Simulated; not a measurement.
# F6PtMn, r2SCAN: a self-consistent calculation at fixed positions

Program: an electronic-structure code (development build), plane waves with its own PAW datasets. The cell is strained, with displaced atoms. It was generated, and needn't be a real material.

## Input

Lengths are in Å, energies in eV and positions fractional. Keys for the starting density, mixing and convergence are left out.

```yaml
crystal:
  lattice:
    - [5.096777, -0.043424, 0.023673]
    - [-2.585995, 4.426723, -0.011248]
    - [0.047131, -2.936037, 4.809785]
  atoms:
    - { symbol: F, position: [0.259935, 0.892887, 0.728325] }
    - { symbol: F, position: [0.873867, 0.101855, 0.767794] }
    - { symbol: F, position: [0.608493, 0.438463, 0.754082] }
    - { symbol: F, position: [0.761794, 0.089842, 0.23169] }
    - { symbol: F, position: [0.158641, 0.904485, 0.245897] }
    - { symbol: F, position: [0.305982, 0.4987, 0.268561] }
    - { symbol: Pt, position: [0.96965, 0.964929, 0.956237] }
    - { symbol: Mn, position: [0.489177, 0.988017, 0.50957] }
kpoints:
  mp_grid: { grid: [4, 5, 4], shift: [0.0, 0.0, 0.5] }
magnetization:
  spin_polarized: true
scf:
  occupations: { method: fermi_dirac, width: 0.0261 }
hamiltonian:
  pseudopotentials: { kind: paw }
  xc: r2scan
basis:
  ecutwfc: 500
```

## Result

- Free energy: -21296.2724 eV per cell, -2662.0340 eV per atom (its zero depends on the PAW datasets)
- Energy extrapolated to zero smearing: -21296.2721 eV per cell
- Valence electrons: 75
- k-points at the start of the run: 40
- Spin: collinear
- Total spin moment of the cell: about 5.0 μB

Electrons near each atom are the smooth valence density's integral over a sphere (radii in Å: F 0.96, Pt 1.40, Mn 1.40). The spheres may overlap, only waves up to 11 Å⁻¹ are summed, and the values aren't ionic charges. The spin moments are the program's own, from other spheres that don't overlap.

| Atom | Electrons | Spin moment, μB |
|---|---|---|
| F 1 | 6.84 | 0.06 |
| F 2 | 6.95 | 0.03 |
| F 3 | 6.79 | 0.08 |
| F 4 | 6.76 | 0.04 |
| F 5 | 6.73 | 0.04 |
| F 6 | 6.75 | 0.05 |
| Pt 7 | 17.67 | 0.35 |
| Mn 8 | 15.32 | 3.34 |

Long-wave Fourier components of the smooth valence density, as its integral over the cell times exp(-iG·r), in electrons:

| h k l | d, Å | Re | Im |
|---|---|---|---|
| 0 0 1 | 4.810 | 1.46 | 4.42 |
| 1 -1 0 | 4.238 | 0.27 | 0.82 |
| 0 1 -1 | 4.212 | 0.41 | -3.40 |
| 1 0 0 | 4.200 | 2.08 | -1.10 |
| 1 -1 1 | 3.797 | 32.3 | 3.82 |
| 0 1 0 | 3.760 | 31.5 | 1.65 |
| 1 0 -1 | 3.730 | 31.2 | 5.54 |
| 1 0 1 | 2.796 | 13.3 | 4.67 |
| 0 1 -2 | 2.790 | 11.1 | 3.22 |
| 1 -1 -1 | 2.790 | 11.8 | -2.19 |
| 1 -2 1 | 2.563 | 3.66 | 1.50 |
| 2 -1 0 | 2.548 | 7.55 | 6.57 |
| 1 1 -1 | 2.526 | 7.13 | 0.31 |
| 1 -1 2 | 2.429 | -2.68 | 6.80 |

This state isn't known to be the ground state.
